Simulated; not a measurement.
# GeAg2S4Ba, a composed functional: a self-consistent calculation at fixed positions

Program: an electronic-structure code (development build), plane waves with its own PAW datasets. The cell is strained, with displaced atoms. It was generated, and needn't be a real material.

## Input

Lengths are in Å, energies in eV and positions fractional. Keys for the starting density, mixing and convergence are left out.

```yaml
crystal:
  lattice:
    - [-3.53419, 3.308093, 3.87172]
    - [3.432258, -3.413284, 3.874496]
    - [3.476331, 3.355425, -3.96131]
  atoms:
    - { symbol: Ge, position: [0.474807, 0.51686, 0.000865] }
    - { symbol: Ag, position: [0.73491, 0.256753, 0.536849] }
    - { symbol: Ag, position: [0.257685, 0.719689, 0.490372] }
    - { symbol: S, position: [0.520086, 0.519779, 0.343071] }
    - { symbol: S, position: [0.508789, 0.883245, 0.036856] }
    - { symbol: S, position: [0.170701, 0.175244, 0.661631] }
    - { symbol: S, position: [0.852746, 0.456996, 0.003818] }
    - { symbol: Ba, position: [0.022264, 0.013876, 0.029751] }
kpoints:
  mp_grid: { grid: [4, 4, 4], shift: [0.5, 0.5, 0.0] }
magnetization:
  spin_polarized: false
scf:
  occupations: { method: fermi_dirac }
  lower_state_search: "off"
hamiltonian:
  pseudopotentials: { kind: paw }
  xc: { exchange: rpbe, correlation: lda }
basis:
  ecutwfc: 420
```

## Result

- Free energy: -29357.0031 eV per cell, -3669.6254 eV per atom (its zero depends on the PAW datasets)
- Energy extrapolated to zero smearing: -29357.0031 eV per cell
- Valence electrons: 86
- k-points at the start of the run: 32
- Spin: not polarised

Electrons near each atom are the smooth valence density's integral over a sphere (radii in Å: Ge 1.40, Ag 1.40, S 1.32, Ba 1.40). The spheres may overlap, only waves up to 11 Å⁻¹ are summed, and the values aren't ionic charges.

| Atom | Electrons |
|---|---|
| Ge 1 | 13.90 |
| Ag 2 | 18.13 |
| Ag 3 | 18.05 |
| S 4 | 5.71 |
| S 5 | 5.55 |
| S 6 | 5.70 |
| S 7 | 5.51 |
| Ba 8 | 7.39 |

Long-wave Fourier components of the smooth valence density, as the integral over the cell of the density times exp(-iG·r), in electrons:

| h k l | d, Å | Re | Im |
|---|---|---|---|
| 1 0 -1 | 5.222 | -2.62 | -1.80 |
| 0 1 -1 | 5.119 | -10.7 | 0.36 |
| 0 1 0 | 5.088 | -12.6 | -1.32 |
| 1 0 0 | 4.982 | -11.8 | -2.35 |
| 1 -1 0 | 4.837 | -11.6 | 4.88 |
| 0 0 1 | 4.753 | -9.71 | 0.44 |
| 1 1 -1 | 3.871 | -19.3 | -4.34 |
| 1 -1 -1 | 3.453 | 31.5 | 3.79 |
| 1 -1 1 | 3.330 | 33.0 | -1.28 |
| 1 1 -2 | 3.058 | 36.2 | -0.09 |
| 0 2 -1 | 3.025 | 37.6 | 13.4 |
| 2 0 -1 | 3.020 | 36.6 | 14.0 |
| 1 1 0 | 2.948 | 35.6 | -4.74 |
| 2 -1 -1 | 2.879 | -14.4 | -10.8 |

This state isn't known to be the ground state.
